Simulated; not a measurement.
# CTa, a composed functional: a self-consistent calculation at fixed positions

Program: an electronic-structure code (development build), plane waves with its own PAW datasets. The cell is a crystal's, with a point defect. It was generated, and needn't be a real material.

## Input

Lengths are in Å, energies in eV and positions fractional. Keys for the starting density, mixing and convergence are left out.

```yaml
crystal:
  lattice:
    - [-0.003088, 2.154666, 2.151003]
    - [2.142782, -0.00075, 2.148665]
    - [2.147766, 2.157312, -0.005734]
  atoms:
    - { symbol: C, position: [0.026935, 0.000328, 0.986644] }
    - { symbol: Ta, position: [0.499033, 0.445109, 0.512432] }
kpoints:
  mp_grid: { grid: [4, 4, 4], shift: [0, 0, 0] }
magnetization:
  spin_polarized: false
scf:
  occupations: { method: fermi_dirac, width: 0.0338 }
hamiltonian:
  pseudopotentials: { kind: paw }
  xc:
    exchange: pbe
    correlation: pbe
    exx: { coeff: 0.378, omega: 0.169 }
basis:
  ecutwfc: 420
```

## Result

The hybrid ran on the mesh above. Its free energy and density were then corrected to a 7×7×7 mesh, by adding the change that a PBE run showed between the two meshes.

- Free energy: -10184.9662 eV per cell, -5092.4831 eV per atom (its zero depends on the PAW datasets)
- Valence electrons: 17
- k-points at the start of the run: 36
- Spin: not polarised

Electrons near each atom are the smooth valence density's integral over a sphere (radii in Å: C 1.06, Ta 1.40). The spheres may overlap, only waves up to 11 Å⁻¹ are summed, and the values aren't ionic charges.

| Atom | Electrons |
|---|---|
| C 1 | 4.38 |
| Ta 2 | 12.03 |

Long-wave Fourier components of the smooth valence density, as its integral over the cell times exp(-iG·r), in electrons:

| h k l | d, Å | Re | Im |
|---|---|---|---|
| 0 0 1 | 2.490 | -3.13 | 0.57 |
| 1 0 0 | 2.486 | -3.16 | -0.37 |
| 0 1 0 | 2.482 | -2.83 | -1.75 |
| 1 1 1 | 2.481 | -2.95 | -1.57 |
| 1 0 1 | 2.156 | 5.48 | -0.42 |
| 1 1 0 | 2.153 | 5.19 | 1.08 |
| 0 1 1 | 2.147 | 5.30 | 1.15 |
| 0 1 -1 | 1.525 | 1.97 | 0.58 |
| 1 0 -1 | 1.523 | 2.07 | -0.02 |
| 2 1 1 | 1.522 | 2.03 | 0.27 |
| 1 1 2 | 1.522 | 2.11 | 0.30 |
| 1 -1 0 | 1.521 | 2.03 | -0.61 |
| 1 2 1 | 1.517 | 1.80 | 0.82 |
| 1 0 2 | 1.301 | -0.61 | 0.13 |

This state isn't known to be the ground state.
